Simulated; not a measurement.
# O4H8, r2SCAN: a self-consistent calculation at fixed positions

Program: an electronic-structure code (development build), plane waves with its own PAW datasets. The cell is a crystal's, with a point defect. It was generated, and needn't be a real material.

## Input

Lengths are in Å, energies in eV and positions fractional. Keys for the starting density, mixing and convergence are left out.

```yaml
crystal:
  lattice:
    - [-0.039689, 4.741115, -0.053852]
    - [4.745749, -0.039689, -0.044761]
    - [2.385673, 2.389987, -3.399417]
  atoms:
    - { symbol: O, position: [0.35053, 0.104387, 0.803996] }
    - { symbol: O, position: [0.119967, 0.364167, 0.269927] }
    - { symbol: O, position: [0.641203, 0.883591, 0.220698] }
    - { symbol: H, position: [0.897296, 0.669274, 0.701031] }
    - { symbol: O, position: [0.606646, 0.176684, 0.627697] }
    - { symbol: H, position: [0.203968, 0.2937, 0.091117] }
    - { symbol: H, position: [0.279806, 0.178464, 0.627127] }
    - { symbol: H, position: [0.208684, 0.62565, 0.110543] }
    - { symbol: H, position: [0.38479, 0.805349, 0.395686] }
    - { symbol: H, position: [0.806012, 0.407758, 0.871437] }
    - { symbol: H, position: [0.706441, 0.785822, 0.398287] }
    - { symbol: H, position: [0.817796, 0.705787, 0.901023] }
kpoints:
  mp_grid: { grid: [5, 5, 5], shift: [0.0, 0.5, 0.0] }
magnetization:
  spin_polarized: false
scf:
  occupations: { method: gaussian, width: 0.2494 }
  lower_state_search: "off"
hamiltonian:
  pseudopotentials: { kind: paw }
  xc: r2scan
basis:
  ecutwfc: 500
```

## Result

- Free energy: -2385.7928 eV per cell, -198.8161 eV per atom (its zero depends on the PAW datasets)
- Energy extrapolated to zero smearing: -2385.7689 eV per cell
- Valence electrons: 32
- k-points at the start of the run: 63
- Spin: not polarised

Electrons near each atom are the smooth valence density's integral over a sphere (radii in Å: O 0.95, H 0.66). The spheres may overlap, only waves up to 11 Å⁻¹ are summed, and the values aren't ionic charges.

| Atom | Electrons |
|---|---|
| O 1 | 7.27 |
| O 2 | 5.99 |
| O 3 | 5.98 |
| H 4 | 0.72 |
| O 5 | 7.11 |
| H 6 | 1.04 |
| H 7 | 1.07 |
| H 8 | 0.97 |
| H 9 | 1.01 |
| H 10 | 0.57 |
| H 11 | 1.09 |
| H 12 | 0.59 |

Long-wave Fourier components of the smooth valence density, as the integral over the cell of the density times exp(-iG·r), in electrons:

| h k l | d, Å | Re | Im |
|---|---|---|---|
| 1 0 1 | 3.912 | 2.22 | -7.16 |
| 0 1 1 | 3.908 | 5.31 | 7.06 |
| 0 1 0 | 3.837 | 5.32 | -6.60 |
| 1 0 0 | 3.827 | -5.35 | -0.15 |
| 1 -1 0 | 3.382 | -3.16 | 2.45 |
| 0 0 1 | 3.349 | -0.98 | -1.25 |
| 1 1 1 | 3.325 | -3.77 | 2.16 |
| 1 1 2 | 2.396 | 15.5 | -2.01 |
| 1 -1 1 | 2.383 | 15.7 | -2.35 |
| 1 -1 -1 | 2.376 | -11.1 | 2.12 |
| 0 2 1 | 2.372 | 15.6 | 0.51 |
| 2 0 1 | 2.370 | -10.7 | 3.03 |
| 1 1 0 | 2.325 | -11.5 | 2.25 |
| 2 -1 1 | 2.041 | -2.90 | 0.63 |

This state isn't known to be the ground state.
